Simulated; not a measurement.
# I2N2Sr4, a composed functional: a self-consistent calculation at fixed positions

Program: an electronic-structure code (development build), plane waves with its own PAW datasets. The cell is a known structure type with other elements put in, then strained and with its atoms displaced. It was generated, and needn't be a real material.

## Input

Lengths are in Å, energies in eV and positions fractional. Keys for the starting density, mixing and convergence are left out.

```yaml
crystal:
  lattice:
    - [1.873288, 3.294768, 0.02549]
    - [-2.052509, 3.398242, -0.003544]
    - [0.166112, 0.072493, 23.295491]
  atoms:
    - { symbol: I, position: [0.382589, 0.334196, 0.743501] }
    - { symbol: I, position: [0.669824, 0.703718, 0.257222] }
    - { symbol: "N", position: [0.939324, 0.083044, 0.008297] }
    - { symbol: "N", position: [0.928829, 0.952859, 0.519764] }
    - { symbol: Sr, position: [0.437465, 0.2816, 0.099417] }
    - { symbol: Sr, position: [0.642214, 0.757791, 0.583858] }
    - { symbol: Sr, position: [0.290388, 0.336728, 0.423913] }
    - { symbol: Sr, position: [0.697896, 0.652982, 0.913109] }
kpoints:
  mp_grid: { grid: [3, 3, 1], shift: [0, 0, 0] }
magnetization:
  spin_polarized: false
scf:
  occupations: { method: fermi_dirac }
hamiltonian:
  pseudopotentials: { kind: paw }
  xc:
    exchange: pbe
    correlation: pbe
    exx: { coeff: 0.214, omega: 0.205 }
basis:
  ecutwfc: 420
```

## Result

The hybrid ran on the mesh above. Its free energy and density were then corrected to a 5×5×1 mesh, by adding the change that a PBE run showed between the two meshes.

- Free energy: -29985.4750 eV per cell, -3748.1844 eV per atom (its zero depends on the PAW datasets)
- Valence electrons: 84
- k-points at the start of the run: 5
- Spin: not polarised

Electrons near each atom are the smooth valence density's integral over a sphere (radii in Å: I 1.40, N 1.02, Sr 1.40). The spheres may overlap, only waves up to 11 Å⁻¹ are summed, and the values aren't ionic charges.

| Atom | Electrons |
|---|---|
| I 1 | 15.02 |
| I 2 | 15.03 |
| N 3 | 4.35 |
| N 4 | 4.55 |
| Sr 5 | 7.96 |
| Sr 6 | 8.16 |
| Sr 7 | 7.93 |
| Sr 8 | 7.92 |

Long-wave Fourier components of the smooth valence density, as its integral over the cell times exp(-iG·r), in electrons:

| h k l | d, Å | Re | Im |
|---|---|---|---|
| 0 0 1 | 23.293 | -2.28 | 0.15 |
| 0 0 2 | 11.647 | -5.73 | -2.72 |
| 0 0 3 | 7.764 | 0.17 | 1.51 |
| 0 0 4 | 5.823 | 21.7 | -1.44 |
| 0 0 5 | 4.659 | -7.23 | 2.83 |
| 0 0 6 | 3.882 | -39.0 | 0.47 |
| 0 1 0 | 3.464 | -8.39 | 0.31 |
| 0 1 -1 | 3.431 | -11.3 | -2.60 |
| 0 1 1 | 3.421 | 8.79 | -6.03 |
| 1 1 0 | 3.343 | -15.3 | 6.56 |
| 0 1 -2 | 3.329 | 14.4 | 3.64 |
| 0 0 7 | 3.328 | 11.2 | 1.44 |
| 1 1 1 | 3.312 | -5.83 | 0.90 |
| 0 1 2 | 3.312 | 10.3 | -6.44 |

This state isn't known to be the ground state.
